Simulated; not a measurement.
# YPd2Si2, PBE0: a self-consistent calculation at fixed positions

Program: an electronic-structure code (development build), plane waves with its own PAW datasets. The cell is strained, with displaced atoms. It was generated, and needn't be a real material.

## Input

Lengths are in Å, energies in eV and positions fractional. Keys for the starting density, mixing and convergence are left out.

```yaml
crystal:
  lattice:
    - [-0.009412, 4.01084, 0.011906]
    - [4.174939, -0.009412, 0.015354]
    - [2.064447, 1.986511, -5.005819]
  atoms:
    - { symbol: "Y", position: [0.922539, 0.052184, 0.01486] }
    - { symbol: Pd, position: [0.826032, 0.246799, 0.485319], spin: 1.0 }
    - { symbol: Pd, position: [0.286882, 0.728463, 0.526908], spin: -1.0 }
    - { symbol: Si, position: [0.428742, 0.311246, 0.247918] }
    - { symbol: Si, position: [0.566895, 0.636998, 0.771583] }
kpoints:
  mp_grid: { grid: [3, 3, 2], shift: [0, 0, 0] }
magnetization:
  spin_polarized: true
scf:
  occupations: { method: fermi_dirac }
hamiltonian:
  pseudopotentials: { kind: paw }
  xc: pbe0
basis:
  ecutwfc: 420
```

## Result

The hybrid ran on the mesh above. Its free energy and density were then corrected to a 5×5×4 mesh, by adding the change that a PBE run showed between the two meshes.

- Free energy: -19076.2258 eV per cell, -3815.2452 eV per atom (its zero depends on the PAW datasets)
- Valence electrons: 55
- k-points at the start of the run: 10
- Spin: collinear, with every site's spin moment under 0.01 μB

Electrons near each atom are the smooth valence density's integral over a sphere (radii in Å: Y 1.40, Pd 1.40, Si 1.40). The spheres may overlap, only waves up to 11 Å⁻¹ are summed, and the values aren't ionic charges.

| Atom | Electrons |
|---|---|
| Y 1 | 8.95 |
| Pd 2 | 17.67 |
| Pd 3 | 17.83 |
| Si 4 | 3.95 |
| Si 5 | 4.07 |

Long-wave Fourier components of the smooth valence density, as its integral over the cell times exp(-iG·r), in electrons:

| h k l | d, Å | Re | Im |
|---|---|---|---|
| 0 0 1 | 5.019 | -21.8 | 0.37 |
| 0 1 0 | 3.865 | 2.86 | -2.66 |
| 0 1 1 | 3.845 | 0.77 | -3.18 |
| 1 0 0 | 3.732 | 5.63 | 1.90 |
| 1 0 1 | 3.717 | 4.51 | 2.54 |
| 1 -1 0 | 2.899 | -15.7 | 12.9 |
| 1 1 1 | 2.886 | -14.6 | 7.64 |
| 0 1 -1 | 2.620 | 9.19 | -0.34 |
| 0 1 2 | 2.602 | 8.42 | -2.09 |
| 1 0 -1 | 2.577 | -0.95 | 3.99 |
| 1 0 2 | 2.562 | 2.44 | 2.44 |
| 1 1 0 | 2.512 | 23.0 | -4.69 |
| 1 -1 1 | 2.511 | 20.1 | -6.20 |
| 0 0 2 | 2.510 | 22.0 | -2.15 |

This state isn't known to be the ground state.
